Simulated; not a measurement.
# VO2Li, PBE0: a self-consistent calculation at fixed positions

Program: an electronic-structure code (development build), plane waves with its own PAW datasets. The cell is strained, with displaced atoms. It was generated, and needn't be a real material.

## Input

Lengths are in Å, energies in eV and positions fractional. Keys for the starting density, mixing and convergence are left out.

```yaml
crystal:
  lattice:
    - [2.884607, 0.099283, 0.022637]
    - [-1.356322, 2.431376, -0.062633]
    - [-1.374354, 0.674523, 4.883488]
  atoms:
    - { symbol: V, position: [0.497495, 0.517119, 0.500569] }
    - { symbol: O, position: [0.245103, 0.753599, 0.734029] }
    - { symbol: O, position: [0.765336, 0.243336, 0.272299] }
    - { symbol: Li, position: [0.002251, 0.02109, 0.00257] }
kpoints:
  mp_grid: { grid: [5, 5, 2], shift: [0, 0, 0] }
magnetization:
  spin_polarized: false
scf:
  occupations: { method: fermi_dirac }
hamiltonian:
  pseudopotentials: { kind: paw }
  xc: pbe0
basis:
  ecutwfc: 420
```

## Result

The hybrid ran on the mesh above. Its free energy and density were then corrected to a 7×7×4 mesh, by adding the change that a PBE run showed between the two meshes.

- Free energy: -4254.2101 eV per cell, -1063.5525 eV per atom (its zero depends on the PAW datasets)
- Valence electrons: 28
- k-points at the start of the run: 26
- Spin: not polarised

Electrons near each atom are the smooth valence density's integral over a sphere (radii in Å: V 1.40, O 0.95, Li 1.40). The spheres may overlap, only waves up to 11 Å⁻¹ are summed, and the values aren't ionic charges.

| Atom | Electrons |
|---|---|
| V 1 | 13.04 |
| O 2 | 5.80 |
| O 3 | 5.81 |
| Li 4 | 3.38 |

Long-wave Fourier components of the smooth valence density, as its integral over the cell times exp(-iG·r), in electrons:

| h k l | d, Å | Re | Im |
|---|---|---|---|
| 0 0 1 | 4.908 | -9.55 | 0.03 |
| 1 0 0 | 2.527 | -5.03 | -0.15 |
| 0 1 0 | 2.458 | -4.95 | 0.52 |
| 0 0 2 | 2.454 | 1.21 | 0.20 |
| 1 0 -1 | 2.429 | 1.05 | 0.24 |
| 1 -1 -1 | 2.371 | -4.94 | -0.64 |
| 1 -1 0 | 2.321 | 1.01 | 1.34 |
| 0 1 1 | 2.316 | 0.82 | -0.90 |
| 1 0 1 | 2.100 | 13.9 | -0.31 |
| 0 1 -1 | 2.095 | 13.9 | -0.61 |
| 1 -1 -2 | 1.988 | 13.0 | 0.94 |
| 1 0 -2 | 1.941 | -3.16 | -0.10 |
| 1 -1 1 | 1.902 | -2.77 | -0.58 |
| 0 1 2 | 1.856 | -2.43 | 0.31 |

A later search on this cell and these settings reached a state 83 meV per atom lower, so the state above isn't the ground state.
